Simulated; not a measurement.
# Cu2La2Se2O2, r2SCAN +U: a self-consistent calculation at fixed positions

Program: an electronic-structure code (development build), plane waves with its own PAW datasets. The cell is strained, with displaced atoms. It was generated, and needn't be a real material.

## Input

Lengths are in Å, energies in eV and positions fractional. Keys for the starting density, mixing and convergence are left out.

```yaml
crystal:
  lattice:
    - [4.25273, 0.016548, 0.034697]
    - [0.016548, 4.163889, -0.05757]
    - [0.075052, -0.124528, 8.861879]
  atoms:
    - { symbol: Cu, position: [0.256637, 0.739957, 0.468842] }
    - { symbol: Cu, position: [0.77754, 0.183254, 0.487947] }
    - { symbol: La, position: [0.30288, 0.240228, 0.136841] }
    - { symbol: La, position: [0.7604, 0.715684, 0.870615] }
    - { symbol: Se, position: [0.20889, 0.303939, 0.69346] }
    - { symbol: Se, position: [0.769986, 0.699058, 0.323349] }
    - { symbol: O, position: [0.236898, 0.747161, 0.989151] }
    - { symbol: O, position: [0.727401, 0.271085, 0.975982] }
kpoints:
  mp_grid: { grid: [4, 4, 2], shift: [0.0, 0.0, 0.5] }
magnetization:
  spin_polarized: true
  magnetic_field: 2.52
scf:
  occupations: { method: gaussian, width: 0.011 }
hamiltonian:
  pseudopotentials: { kind: paw }
  xc: r2scan
  hubbard:
    projectors: all-electron-ortho-atomic
    sites: [{ species: Cu, l: d, u_eff: 6.82 }]
basis:
  ecutwfc: 500
```

## Result

- Free energy: -37895.4668 eV per cell, -4736.9334 eV per atom (its zero depends on the PAW datasets)
- Energy extrapolated to zero smearing: -37895.4668 eV per cell
- Valence electrons: 104
- k-points at the start of the run: 16
- Spin: collinear, with every site's spin moment under 0.01 μB

Electrons near each atom are the smooth valence density's integral over a sphere (radii in Å: Cu 1.40, La 1.40, Se 1.40, O 0.95). The spheres may overlap, only waves up to 11 Å⁻¹ are summed, and the values aren't ionic charges.

| Atom | Electrons |
|---|---|
| Cu 1 | 18.38 |
| Cu 2 | 18.36 |
| La 3 | 8.18 |
| La 4 | 8.38 |
| Se 5 | 15.06 |
| Se 6 | 15.22 |
| O 7 | 5.72 |
| O 8 | 5.78 |

Long-wave Fourier components of the smooth valence density, as its integral over the cell times exp(-iG·r), in electrons:

| h k l | d, Å | Re | Im |
|---|---|---|---|
| 0 0 1 | 8.858 | -23.9 | -3.19 |
| 0 0 2 | 4.429 | 23.0 | 13.2 |
| 1 0 0 | 4.252 | 5.20 | 0.38 |
| 0 1 0 | 4.163 | -4.53 | 1.43 |
| 1 0 1 | 3.859 | 6.87 | 2.16 |
| 0 1 -1 | 3.809 | -19.6 | -0.05 |
| 1 0 -1 | 3.808 | -17.2 | -4.07 |
| 0 1 1 | 3.727 | 12.2 | -3.82 |
| 1 0 2 | 3.094 | -22.5 | 3.25 |
| 0 1 -2 | 3.076 | 35.7 | 3.57 |
| 1 0 -2 | 3.042 | 19.8 | 1.49 |
| 0 1 2 | 2.992 | -16.4 | 1.31 |
| 1 1 0 | 2.987 | 8.62 | 3.62 |
| 1 -1 0 | 2.962 | -9.38 | 6.93 |

This state isn't known to be the ground state.
